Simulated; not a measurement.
# Cu2FeSnS4, PBE: a self-consistent calculation at fixed positions

Program: an electronic-structure code (development build), plane waves with its own PAW datasets. The cell is strained, with displaced atoms. It was generated, and needn't be a real material.

## Input

Lengths are in Å, energies in eV and positions fractional. Keys for the starting density, mixing and convergence are left out.

```yaml
crystal:
  lattice:
    - [-0.007192, 5.51442, -0.162927]
    - [5.194786, -0.007192, 0.076806]
    - [2.51821, 2.913955, -5.141756]
  atoms:
    - { symbol: Cu, position: [0.747924, 0.244406, 0.496971] }
    - { symbol: Cu, position: [0.249103, 0.756963, 0.500218] }
    - { symbol: Fe, position: [0.003864, 0.003394, 0.003] }
    - { symbol: Sn, position: [0.494688, 0.498082, 0.008288] }
    - { symbol: S, position: [0.626524, 0.623271, 0.261179] }
    - { symbol: S, position: [0.377172, 0.885463, 0.742978] }
    - { symbol: S, position: [0.115672, 0.113572, 0.258088] }
    - { symbol: S, position: [0.878871, 0.367036, 0.740155] }
kpoints:
  mp_grid: { grid: [4, 4, 4], shift: [0.5, 0.5, 0.0] }
magnetization:
  spin_polarized: false
scf:
  occupations: { method: fermi_dirac }
  lower_state_search: "off"
hamiltonian:
  pseudopotentials: { kind: paw }
  xc: pbe
basis:
  ecutwfc: 420
```

## Result

- Free energy: -27364.2608 eV per cell, -3420.5326 eV per atom (its zero depends on the PAW datasets)
- Energy extrapolated to zero smearing: -27364.1311 eV per cell
- Valence electrons: 92
- k-points at the start of the run: 32
- Spin: not polarised

Electrons near each atom are the smooth valence density's integral over a sphere (radii in Å: Cu 1.40, Fe 1.40, Sn 1.40, S 1.32). The spheres may overlap, only waves up to 11 Å⁻¹ are summed, and the values aren't ionic charges.

| Atom | Electrons |
|---|---|
| Cu 1 | 18.98 |
| Cu 2 | 18.85 |
| Fe 3 | 15.83 |
| Sn 4 | 12.63 |
| S 5 | 5.56 |
| S 6 | 5.58 |
| S 7 | 5.64 |
| S 8 | 5.54 |

Long-wave Fourier components of the smooth valence density, as the integral over the cell of the density times exp(-iG·r), in electrons:

| h k l | d, Å | Re | Im |
|---|---|---|---|
| 0 0 1 | 5.090 | -10.1 | -1.13 |
| 1 0 1 | 4.972 | 3.64 | -0.69 |
| 1 0 0 | 4.724 | 3.12 | -0.52 |
| 0 1 0 | 4.682 | 4.84 | -0.58 |
| 0 1 1 | 4.572 | 1.99 | 0.04 |
| 1 -1 0 | 3.780 | -9.46 | -0.34 |
| 1 1 1 | 3.776 | -9.47 | -1.17 |
| 1 -1 1 | 3.131 | 49.5 | -11.1 |
| 1 1 2 | 3.062 | 48.9 | 10.1 |
| 1 1 0 | 3.003 | 48.8 | -10.5 |
| 1 0 2 | 2.971 | 2.49 | -0.39 |
| 1 -1 -1 | 2.947 | 48.2 | 11.0 |
| 0 1 -1 | 2.880 | 2.27 | -0.60 |
| 1 0 -1 | 2.813 | 3.12 | -0.69 |

This state isn't known to be the ground state. Spin polarisation was switched off, and a magnetic state may lie much lower.
